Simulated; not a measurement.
# As2ZnSe4, r2SCAN +U: a self-consistent calculation at fixed positions

Program: an electronic-structure code (development build), plane waves with its own PAW datasets. The cell is a known structure type with other elements put in, at an estimated volume. It was generated, and needn't be a real material.

## Input

Lengths are in Å, energies in eV and positions fractional. Keys for the starting density, mixing and convergence are left out.

```yaml
crystal:
  lattice:
    - [0.0, 5.671557, 0.0]
    - [5.671557, 0.0, 0.0]
    - [2.835779, 2.835779, -5.669704]
  atoms:
    - { symbol: As, position: [0.5, 0.5, 0.0] }
    - { symbol: As, position: [0.75, 0.25, 0.5] }
    - { symbol: Zn, position: [0.0, 0.0, 0.0] }
    - { symbol: Se, position: [0.375, 0.375, 0.75] }
    - { symbol: Se, position: [0.625, 0.125, 0.25] }
    - { symbol: Se, position: [0.875, 0.875, 0.75] }
    - { symbol: Se, position: [0.125, 0.625, 0.25] }
kpoints:
  mp_grid: { grid: [4, 4, 3], shift: [0.5, 0.5, 0.0] }
magnetization:
  spin_polarized: false
scf:
  occupations: { method: fermi_dirac }
  lower_state_search: "off"
hamiltonian:
  pseudopotentials: { kind: paw }
  xc: r2scan
  hubbard:
    projectors: all-electron-ortho-atomic
    sites: [{ species: As, l: p, u_eff: 4.67 }]
total_charge: 1
basis:
  ecutwfc: 500
```

## Result

- Free energy: -34967.4815 eV per cell, -4995.3545 eV per atom (its zero depends on the PAW datasets)
- Energy extrapolated to zero smearing: -34967.4260 eV per cell
- Valence electrons: 105
- k-points at the start of the run: 24
- Spin: not polarised

Electrons near each atom are the smooth valence density's integral over a sphere (radii in Å: As 1.40, Zn 1.40, Se 1.40). The spheres may overlap, only waves up to 11 Å⁻¹ are summed, and the values aren't ionic charges.

| Atom | Electrons |
|---|---|
| As 1 | 13.87 |
| As 2 | 13.88 |
| Zn 3 | 11.23 |
| Se 4 | 14.96 |
| Se 5 | 14.96 |
| Se 6 | 14.96 |
| Se 7 | 14.96 |

Eigenvalues of the Hubbard occupation matrices (for one spin):

- As 1 4p: 0.41 0.44 0.44
- As 2 4p: 0.43 0.43 0.44

Long-wave Fourier components of the smooth valence density, as its integral over the cell times exp(-iG·r), in electrons:

| h k l | d, Å | Re | Im |
|---|---|---|---|
| 0 0 1 | 5.670 | 10.5 | 0.00 |
| 0 1 0 | 5.072 | -2.27 | -12.5 |
| 0 1 1 | 5.072 | -2.27 | 12.5 |
| 1 0 0 | 5.072 | -2.27 | 12.5 |
| 1 0 1 | 5.072 | -2.27 | -12.5 |
| 1 -1 0 | 4.010 | 9.40 | 0.00 |
| 1 1 1 | 4.010 | 9.40 | 0.00 |
| 1 1 2 | 3.274 | 29.7 | -45.9 |
| 1 -1 1 | 3.274 | 29.7 | 45.9 |
| 1 -1 -1 | 3.274 | 29.7 | -45.9 |
| 1 1 0 | 3.274 | 29.7 | 45.9 |
| 0 1 2 | 3.145 | -1.55 | -10.0 |
| 0 1 -1 | 3.145 | -1.55 | 10.0 |
| 1 0 2 | 3.145 | -1.55 | 10.0 |

This state isn't known to be the ground state.
